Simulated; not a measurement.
# SCa, r2SCAN: a self-consistent calculation at fixed positions

Program: an electronic-structure code (development build), plane waves with its own PAW datasets. The cell is a known structure type with other elements put in, at an estimated volume. It was generated, and needn't be a real material.

## Input

Lengths are in Å, energies in eV and positions fractional. Keys for the starting density, mixing and convergence are left out.

```yaml
crystal:
  lattice:
    - [0.0, 2.786185, 2.786185]
    - [2.786185, 0.0, 2.786185]
    - [2.786185, 2.786185, 0.0]
  atoms:
    - { symbol: S, position: [0.5, 0.5, 0.5] }
    - { symbol: Ca, position: [0.0, 0.0, 0.0] }
kpoints:
  mp_grid: { grid: [6, 6, 6], shift: [0.0, 0.0, 0.0] }
magnetization:
  spin_polarized: false
scf:
  occupations: { method: fermi_dirac, width: 0.0981 }
  lower_state_search: "off"
hamiltonian:
  pseudopotentials: { kind: paw }
  xc: r2scan
basis:
  ecutwfc: 500
```

## Result

- Free energy: -2732.3708 eV per cell, -1366.1854 eV per atom (its zero depends on the PAW datasets)
- Energy extrapolated to zero smearing: -2732.3708 eV per cell
- Valence electrons: 16
- k-points at the start of the run: 16
- Spin: not polarised

Electrons near each atom are the smooth valence density's integral over a sphere (radii in Å: S 1.32, Ca 1.40). The spheres may overlap, only waves up to 11 Å⁻¹ are summed, and the values aren't ionic charges.

| Atom | Electrons |
|---|---|
| S 1 | 5.48 |
| Ca 2 | 8.51 |

Long-wave Fourier components of the smooth valence density, as its integral over the cell times exp(-iG·r), in electrons:

| h k l | d, Å | Re | Im |
|---|---|---|---|
| 0 0 1 | 3.217 | 2.89 | 0.00 |
| 0 1 0 | 3.217 | 2.89 | 0.00 |
| 1 0 0 | 3.217 | 2.89 | 0.00 |
| 1 1 1 | 3.217 | 2.89 | 0.00 |
| 0 1 1 | 2.786 | 7.64 | 0.00 |
| 1 0 1 | 2.786 | 7.64 | 0.00 |
| 1 1 0 | 2.786 | 7.64 | 0.00 |
| 0 1 -1 | 1.970 | 4.20 | 0.00 |
| 1 0 -1 | 1.970 | 4.20 | 0.00 |
| 1 1 2 | 1.970 | 4.20 | 0.00 |
| 1 2 1 | 1.970 | 4.20 | 0.00 |
| 1 -1 0 | 1.970 | 4.20 | 0.00 |
| 2 1 1 | 1.970 | 4.20 | 0.00 |
| 0 1 2 | 1.680 | 2.47 | 0.00 |

This state isn't known to be the ground state.
